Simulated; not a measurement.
# Zn4P4Yb2, r2SCAN: a self-consistent calculation at fixed positions

Program: an electronic-structure code (development build), plane waves with its own PAW datasets. The cell matches entry 8103564 of the Crystallography Open Database, at 1.036 times its volume per atom.

## Input

Lengths are in Å, energies in eV and positions fractional. Keys for the starting density, mixing and convergence are left out.

```yaml
crystal:
  lattice:
    - [4.08252295, 0.0, 6.8234287]
    - [-2.04126148, 3.53556605, 0.0]
    - [4.08252295, 0.0, -6.8234287]
  atoms:
    - { symbol: Zn, position: [0.48365, 0.6667, 0.84965] }
    - { symbol: Zn, position: [0.98365, 0.6667, 0.34965] }
    - { symbol: Zn, position: [0.01635, 0.3333, 0.65035] }
    - { symbol: Zn, position: [0.51635, 0.3333, 0.15035] }
    - { symbol: P, position: [0.2961, 0.6667, 0.0372] }
    - { symbol: P, position: [0.7961, 0.6667, 0.5372] }
    - { symbol: P, position: [0.2039, 0.3333, 0.4628] }
    - { symbol: P, position: [0.7039, 0.3333, 0.9628] }
    - { symbol: Yb, position: [0.0, 0.0, 0.0] }
    - { symbol: Yb, position: [0.5, 0.0, 0.5] }
kpoints:
  mp_grid: { grid: [3, 5, 3], shift: [0.5, 0.0, 0.5] }
magnetization:
  spin_polarized: true
scf:
  occupations: { method: fermi_dirac }
hamiltonian:
  pseudopotentials: { kind: paw }
  xc: r2scan
basis:
  ecutwfc: 500
```

## Result

- Free energy: -43959.4890 eV per cell, -4395.9489 eV per atom (its zero depends on the PAW datasets)
- Energy extrapolated to zero smearing: -43959.4222 eV per cell
- Valence electrons: 116
- k-points at the start of the run: 23
- Spin: collinear, with every site's spin moment under 0.01 μB

Electrons near each atom are the smooth valence density's integral over a sphere (radii in Å: Zn 1.40, P 1.39, Yb 1.40). The spheres may overlap, only waves up to 11 Å⁻¹ are summed, and the values aren't ionic charges.

| Atom | Electrons |
|---|---|
| Zn 1 | 11.32 |
| Zn 2 | 11.32 |
| Zn 3 | 11.32 |
| Zn 4 | 11.32 |
| P 5 | 4.67 |
| P 6 | 4.67 |
| P 7 | 4.67 |
| P 8 | 4.67 |
| Yb 9 | 22.04 |
| Yb 10 | 22.04 |

Long-wave Fourier components of the smooth valence density, as its integral over the cell times exp(-iG·r), in electrons:

| h k l | d, Å | Re | Im |
|---|---|---|---|
| 1 0 -1 | 6.823 | 13.5 | 0.00 |
| 1 -1 1 | 3.536 | 12.7 | 0.00 |
| 1 0 1 | 3.536 | 12.7 | 0.00 |
| 0 1 0 | 3.536 | 12.7 | 0.00 |
| 2 0 -2 | 3.412 | 21.9 | 0.00 |
| 0 1 -2 | 3.139 | 60.8 | 0.00 |
| 2 -1 0 | 3.139 | 30.1 | 0.00 |
| 0 0 2 | 3.139 | 30.1 | 0.00 |
| 2 0 0 | 3.139 | 60.8 | 0.00 |
| 1 1 -1 | 3.139 | 30.1 | 0.00 |
| 1 -1 -1 | 3.139 | 60.8 | 0.00 |
| 1 1 -3 | 2.455 | 7.22 | 0.00 |
| 3 -1 -1 | 2.455 | 57.9 | 0.00 |
| 1 0 -3 | 2.455 | 57.9 | 0.00 |

This state isn't known to be the ground state.
